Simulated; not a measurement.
# La2, PBE: a self-consistent calculation at fixed positions

Program: an electronic-structure code (development build), plane waves with its own PAW datasets. The cell is a known structure type with other elements put in, then strained and with its atoms displaced. It was generated, and needn't be a real material.

## Input

Lengths are in Å, energies in eV and positions fractional. Keys for the starting density, mixing and convergence are left out.

```yaml
crystal:
  lattice:
    - [1.967969, 3.287572, -0.047646]
    - [-1.94776, 3.275905, -0.02745]
    - [-0.03203, -0.068762, 6.383041]
  atoms:
    - { symbol: La, position: [0.335459, 0.309228, 0.239833] }
    - { symbol: La, position: [0.675816, 0.678541, 0.743774] }
kpoints:
  mp_grid: { grid: [5, 5, 3], shift: [0.0, 0.0, 0.0] }
magnetization:
  spin_polarized: false
scf:
  occupations: { method: tetrahedron }
hamiltonian:
  pseudopotentials: { kind: paw }
  xc: pbe
basis:
  ecutwfc: 420
```

## Result

- Free energy: -12500.0800 eV per cell, -6250.0400 eV per atom (its zero depends on the PAW datasets)
- Valence electrons: 22
- k-points at the start of the run: 38
- Spin: not polarised

Electrons near each atom are the smooth valence density's integral over a sphere (radii in Å: La 1.40). The spheres may overlap, only waves up to 11 Å⁻¹ are summed, and the values aren't ionic charges.

| Atom | Electrons |
|---|---|
| La 1 | 8.20 |
| La 2 | 8.20 |

Long-wave Fourier components of the smooth valence density, as its integral over the cell times exp(-iG·r), in electrons:

| h k l | d, Å | Re | Im |
|---|---|---|---|
| 0 0 1 | 6.382 | 0.22 | 0.01 |
| 1 0 0 | 3.371 | -4.53 | 0.16 |
| 0 1 0 | 3.354 | -3.73 | -0.14 |
| 1 1 0 | 3.281 | -5.55 | -0.02 |
| 0 0 2 | 3.191 | -8.62 | -0.89 |
| 1 0 -1 | 3.006 | 6.84 | -0.60 |
| 0 1 -1 | 2.972 | 7.05 | -0.09 |
| 0 1 1 | 2.966 | -7.07 | -0.64 |
| 1 0 1 | 2.956 | -6.77 | -0.11 |
| 1 1 -1 | 2.945 | -6.07 | 0.29 |
| 1 1 1 | 2.892 | 5.78 | 0.32 |
| 1 0 -2 | 2.341 | 2.42 | -0.34 |
| 0 1 -2 | 2.315 | 1.98 | -0.13 |
| 1 1 -2 | 2.313 | 2.79 | -0.28 |

This state isn't known to be the ground state.
